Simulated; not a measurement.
# I2O2Cl, r2SCAN: a self-consistent calculation at fixed positions

Program: an electronic-structure code (development build), plane waves with its own PAW datasets. The cell is a crystal's, with a point defect. It was generated, and needn't be a real material.

## Input

Lengths are in Å, energies in eV and positions fractional. Keys for the starting density, mixing and convergence are left out.

```yaml
crystal:
  lattice:
    - [4.159838, 0.021549, -0.028357]
    - [0.018676, 3.551692, -0.019771]
    - [-0.056366, -0.045346, 8.072013]
  atoms:
    - { symbol: I, position: [0.010638, 0.501807, 0.12438] }
    - { symbol: I, position: [0.515647, 0.945318, 0.85607] }
    - { symbol: O, position: [0.970396, 0.943658, 0.980339] }
    - { symbol: O, position: [0.522346, 0.533819, 0.023561] }
    - { symbol: Cl, position: [0.526695, 0.560099, 0.67269] }
kpoints:
  mp_grid: { grid: [4, 5, 3], shift: [0.0, 0.0, 0.0] }
magnetization:
  spin_polarized: false
scf:
  occupations: { method: tetrahedron }
  lower_state_search: "off"
hamiltonian:
  pseudopotentials: { kind: paw }
  xc: r2scan
basis:
  ecutwfc: 500
```

## Result

- Free energy: -17264.0041 eV per cell, -3452.8008 eV per atom (its zero depends on the PAW datasets)
- Valence electrons: 53
- k-points at the start of the run: 31
- Spin: not polarised

Electrons near each atom are the smooth valence density's integral over a sphere (radii in Å: I 1.40, O 0.95, Cl 1.28). The spheres may overlap, only waves up to 11 Å⁻¹ are summed, and the values aren't ionic charges.

| Atom | Electrons |
|---|---|
| I 1 | 15.24 |
| I 2 | 15.68 |
| O 3 | 5.77 |
| O 4 | 5.74 |
| Cl 5 | 6.64 |

Long-wave Fourier components of the smooth valence density, as its integral over the cell times exp(-iG·r), in electrons:

| h k l | d, Å | Re | Im |
|---|---|---|---|
| 0 0 1 | 8.071 | 29.1 | 6.64 |
| 1 0 0 | 4.159 | -4.64 | 2.84 |
| 0 0 2 | 4.035 | 4.22 | -4.47 |
| 1 0 -1 | 3.718 | 5.22 | 21.2 |
| 1 0 1 | 3.677 | 1.01 | -18.4 |
| 0 1 0 | 3.551 | -4.75 | 8.22 |
| 0 1 -1 | 3.264 | 4.12 | -9.48 |
| 0 1 1 | 3.237 | -3.78 | 17.5 |
| 1 0 -2 | 2.916 | 5.42 | 14.8 |
| 1 0 2 | 2.877 | 3.10 | -13.2 |
| 1 1 0 | 2.715 | -8.04 | -2.35 |
| 0 0 3 | 2.690 | -4.14 | -3.35 |
| 1 -1 0 | 2.687 | -6.25 | 4.59 |
| 0 1 -2 | 2.681 | 1.39 | -21.0 |

This state isn't known to be the ground state.
